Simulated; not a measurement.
# Sb2Rh6, r2SCAN: a self-consistent calculation at fixed positions

Program: an electronic-structure code (development build), plane waves with its own PAW datasets. The cell is a known structure type with other elements put in, at an estimated volume. It was generated, and needn't be a real material.

## Input

Lengths are in Å, energies in eV and positions fractional. Keys for the starting density, mixing and convergence are left out.

```yaml
crystal:
  lattice:
    - [2.80410632, 4.85685426, 0.0]
    - [-2.80410632, 4.85685426, 0.0]
    - [0.0, -3.23790284, 5.22333697]
  atoms:
    - { symbol: Sb, position: [0.182, 0.182, 0.546] }
    - { symbol: Sb, position: [0.818, 0.818, 0.454] }
    - { symbol: Rh, position: [0.422, 0.0785, 0.2415] }
    - { symbol: Rh, position: [0.741, 0.422, 0.2415] }
    - { symbol: Rh, position: [0.0785, 0.741, 0.2415] }
    - { symbol: Rh, position: [0.578, 0.9215, 0.7585] }
    - { symbol: Rh, position: [0.259, 0.578, 0.7585] }
    - { symbol: Rh, position: [0.9215, 0.259, 0.7585] }
kpoints:
  mp_grid: { grid: [4, 4, 4], shift: [0.0, 0.0, 0.5] }
magnetization:
  spin_polarized: false
scf:
  occupations: { method: fermi_dirac, width: 0.0244 }
  lower_state_search: "off"
hamiltonian:
  pseudopotentials: { kind: paw }
  xc: r2scan
basis:
  ecutwfc: 500
```

## Result

- Free energy: -51478.9167 eV per cell, -6434.8646 eV per atom (its zero depends on the PAW datasets)
- Energy extrapolated to zero smearing: -51478.9089 eV per cell
- Valence electrons: 132
- k-points at the start of the run: 12
- Spin: not polarised

Electrons near each atom are the smooth valence density's integral over a sphere (radii in Å: Sb 1.40, Rh 1.40). The spheres may overlap, only waves up to 11 Å⁻¹ are summed, and the values aren't ionic charges.

| Atom | Electrons |
|---|---|
| Sb 1 | 14.71 |
| Sb 2 | 14.71 |
| Rh 3 | 16.51 |
| Rh 4 | 16.51 |
| Rh 5 | 16.51 |
| Rh 6 | 16.51 |
| Rh 7 | 16.51 |
| Rh 8 | 16.51 |

Long-wave Fourier components of the smooth valence density, as its integral over the cell times exp(-iG·r), in electrons:

| h k l | d, Å | Re | Im |
|---|---|---|---|
| 0 0 1 | 5.223 | -18.9 | 0.00 |
| 0 1 0 | 4.639 | 8.06 | 0.00 |
| 1 0 0 | 4.639 | 8.06 | 0.00 |
| 1 1 -1 | 4.639 | 8.06 | 0.00 |
| 1 1 0 | 4.128 | -16.0 | 0.00 |
| 0 1 -1 | 4.128 | -16.0 | 0.00 |
| 1 0 -1 | 4.128 | -16.0 | 0.00 |
| 0 1 1 | 3.049 | -1.12 | 0.00 |
| 1 0 1 | 3.049 | -1.12 | 0.00 |
| 1 1 -2 | 3.049 | -1.12 | 0.00 |
| 1 2 -1 | 2.804 | -13.5 | 0.00 |
| 1 -1 0 | 2.804 | -13.5 | 0.00 |
| 2 1 -1 | 2.804 | -13.5 | 0.00 |
| 1 1 1 | 2.633 | 14.2 | 0.00 |

This state isn't known to be the ground state.
